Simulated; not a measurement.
# Rb4Nb4O12, PBE: a self-consistent calculation at fixed positions

Program: an electronic-structure code (development build), plane waves with its own PAW datasets. The cell is a slab in vacuum. It was generated, and needn't be a real material.

## Input

Lengths are in Å, energies in eV and positions fractional. Keys for the starting density, mixing and convergence are left out.

```yaml
crystal:
  lattice:
    - [3.972715, 0.0, 0.0]
    - [-0.072604, 3.868521, 0.0]
    - [0.0, 0.0, 31.41665278]
  atoms:
    - { symbol: Rb, position: [0.046886, 0.98614, 0.33404197] }
    - { symbol: Rb, position: [0.028908, 0.958063, 0.47107358] }
    - { symbol: Rb, position: [0.042028, 0.955208, 0.60769637] }
    - { symbol: Rb, position: [0.080416, 0.946262, 0.74174143] }
    - { symbol: Nb, position: [0.508247, 0.502657, 0.26995441] }
    - { symbol: Nb, position: [0.524418, 0.478674, 0.40359908] }
    - { symbol: Nb, position: [0.5431, 0.456646, 0.54125802] }
    - { symbol: Nb, position: [0.566789, 0.410379, 0.6766046] }
    - { symbol: O, position: [0.482828, 0.472653, 0.32576964] }
    - { symbol: O, position: [0.546548, 0.457243, 0.4633123] }
    - { symbol: O, position: [0.52926, 0.449107, 0.60042456] }
    - { symbol: O, position: [0.574635, 0.4579, 0.73389013] }
    - { symbol: O, position: [0.506065, 0.988848, 0.25825857] }
    - { symbol: O, position: [0.520852, 0.967358, 0.39653263] }
    - { symbol: O, position: [0.525584, 0.955243, 0.53752319] }
    - { symbol: O, position: [0.576452, 0.940853, 0.67182799] }
    - { symbol: O, position: [0.009856, 0.492119, 0.26110634] }
    - { symbol: O, position: [0.014225, 0.452196, 0.39275467] }
    - { symbol: O, position: [0.05501, 0.481678, 0.53745755] }
    - { symbol: O, position: [0.058813, 0.413912, 0.67296823] }
kpoints:
  mp_grid: { grid: [5, 5, 1], shift: [0.0, 0.5, 0.0] }
magnetization:
  spin_polarized: false
scf:
  occupations: { method: fermi_dirac }
hamiltonian:
  pseudopotentials: { kind: paw }
  xc: pbe
basis:
  ecutwfc: 420
efield:
  axis: 3
  dipole_correction: true
```

## Result

- Free energy: -38104.8433 eV per cell, -1905.2422 eV per atom (its zero depends on the PAW datasets)
- Energy extrapolated to zero smearing: -38104.8382 eV per cell
- Valence electrons: 160
- k-points at the start of the run: 13
- Spin: not polarised

Electrons near each atom are the smooth valence density's integral over a sphere (radii in Å: Rb 1.40, Nb 1.40, O 0.95). The spheres may overlap, only waves up to 11 Å⁻¹ are summed, and the values aren't ionic charges.

| Atom | Electrons |
|---|---|
| Rb 1 | 7.62 |
| Rb 2 | 7.58 |
| Rb 3 | 7.59 |
| Rb 4 | 7.53 |
| Nb 5 | 12.28 |
| Nb 6 | 12.04 |
| Nb 7 | 12.17 |
| Nb 8 | 12.43 |
| O 9 | 5.82 |
| O 10 | 5.71 |
| O 11 | 5.73 |
| O 12 | 5.73 |
| O 13 | 5.74 |
| O 14 | 5.80 |
| O 15 | 5.81 |
| O 16 | 5.84 |
| O 17 | 5.71 |
| O 18 | 5.74 |
| O 19 | 5.77 |
| O 20 | 5.78 |

Long-wave Fourier components of the smooth valence density, as its integral over the cell times exp(-iG·r), in electrons:

| h k l | d, Å | Re | Im |
|---|---|---|---|
| 0 0 1 | 31.417 | -92.6 | -3.24 |
| 0 0 2 | 15.708 | -14.6 | -1.85 |
| 0 0 3 | 10.472 | 31.5 | 4.83 |
| 0 0 4 | 7.854 | 12.4 | 2.23 |
| 0 0 5 | 6.283 | -16.7 | -4.05 |
| 0 0 6 | 5.236 | -15.3 | -12.8 |
| 0 0 7 | 4.488 | 17.3 | 30.6 |
| 1 0 0 | 3.972 | -31.0 | 4.53 |
| 1 0 1 | 3.941 | 14.6 | 1.24 |
| 1 0 -1 | 3.941 | 22.1 | -8.07 |
| 0 0 8 | 3.927 | 4.98 | -23.7 |
| 0 1 0 | 3.869 | -29.6 | -7.88 |
| 1 0 2 | 3.851 | 6.01 | 1.49 |
| 1 0 -2 | 3.851 | -1.06 | 0.15 |

This state isn't known to be the ground state.
